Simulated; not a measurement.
# PdHgCl6Cs2, PBE: a self-consistent calculation at fixed positions

Program: an electronic-structure code (development build), plane waves with its own PAW datasets. The cell is strained, with displaced atoms. It was generated, and needn't be a real material.

## Input

Lengths are in Å, energies in eV and positions fractional. Keys for the starting density, mixing and convergence are left out.

```yaml
crystal:
  lattice:
    - [-0.111688, 7.232768, -0.120257]
    - [7.48167, -0.111688, -0.008405]
    - [3.69114, 3.648516, -5.517221]
  atoms:
    - { symbol: Pd, position: [0.997838, 0.062138, 0.988942] }
    - { symbol: Hg, position: [0.470228, 0.50067, 0.986984] }
    - { symbol: Cl, position: [0.297769, 0.274309, 0.426148] }
    - { symbol: Cl, position: [0.737321, 0.726976, 0.570258] }
    - { symbol: Cs, position: [0.765648, 0.250537, 0.500405] }
    - { symbol: Cs, position: [0.225085, 0.71622, 0.5006] }
    - { symbol: Cl, position: [0.219869, 0.209838, 0.992376] }
    - { symbol: Cl, position: [0.194843, 0.777016, 0.001919] }
    - { symbol: Cl, position: [0.783838, 0.772666, 0.971333] }
    - { symbol: Cl, position: [0.769991, 0.214483, 0.035593] }
kpoints:
  mp_grid: { grid: [3, 3, 4], shift: [0.0, 0.0, 0.5] }
magnetization:
  spin_polarized: false
scf:
  occupations: { method: fermi_dirac }
  lower_state_search: "off"
hamiltonian:
  pseudopotentials: { kind: paw }
  xc: pbe
basis:
  ecutwfc: 420
```

## Result

- Free energy: -38613.8266 eV per cell, -3861.3827 eV per atom (its zero depends on the PAW datasets)
- Energy extrapolated to zero smearing: -38613.8251 eV per cell
- Valence electrons: 98
- k-points at the start of the run: 18
- Spin: not polarised

Electrons near each atom are the smooth valence density's integral over a sphere (radii in Å: Pd 1.40, Hg 1.40, Cl 1.28, Cs 1.40). The spheres may overlap, only waves up to 11 Å⁻¹ are summed, and the values aren't ionic charges.

| Atom | Electrons |
|---|---|
| Pd 1 | 17.94 |
| Hg 2 | 18.56 |
| Cl 3 | 6.19 |
| Cl 4 | 6.25 |
| Cs 5 | 6.68 |
| Cs 6 | 6.68 |
| Cl 7 | 6.68 |
| Cl 8 | 6.18 |
| Cl 9 | 6.17 |
| Cl 10 | 6.50 |

Long-wave Fourier components of the smooth valence density, as its integral over the cell times exp(-iG·r), in electrons:

| h k l | d, Å | Re | Im |
|---|---|---|---|
| 0 1 1 | 6.176 | -1.89 | -5.92 |
| 0 1 0 | 6.159 | -1.27 | -5.77 |
| 1 0 1 | 6.117 | -0.12 | -2.85 |
| 1 0 0 | 5.935 | 3.34 | -2.39 |
| 0 0 1 | 5.451 | 32.4 | 2.34 |
| 1 -1 0 | 5.278 | 30.8 | 7.32 |
| 1 1 1 | 5.120 | 30.7 | -4.33 |
| 1 -1 1 | 3.834 | 27.7 | 10.9 |
| 1 1 2 | 3.780 | 27.7 | 0.26 |
| 1 -1 -1 | 3.751 | 28.1 | 2.96 |
| 0 2 1 | 3.740 | 24.5 | -7.23 |
| 1 1 0 | 3.686 | 26.7 | 0.61 |
| 2 0 1 | 3.614 | 26.6 | 4.67 |
| 1 0 2 | 3.290 | 9.64 | -3.53 |

This state isn't known to be the ground state.
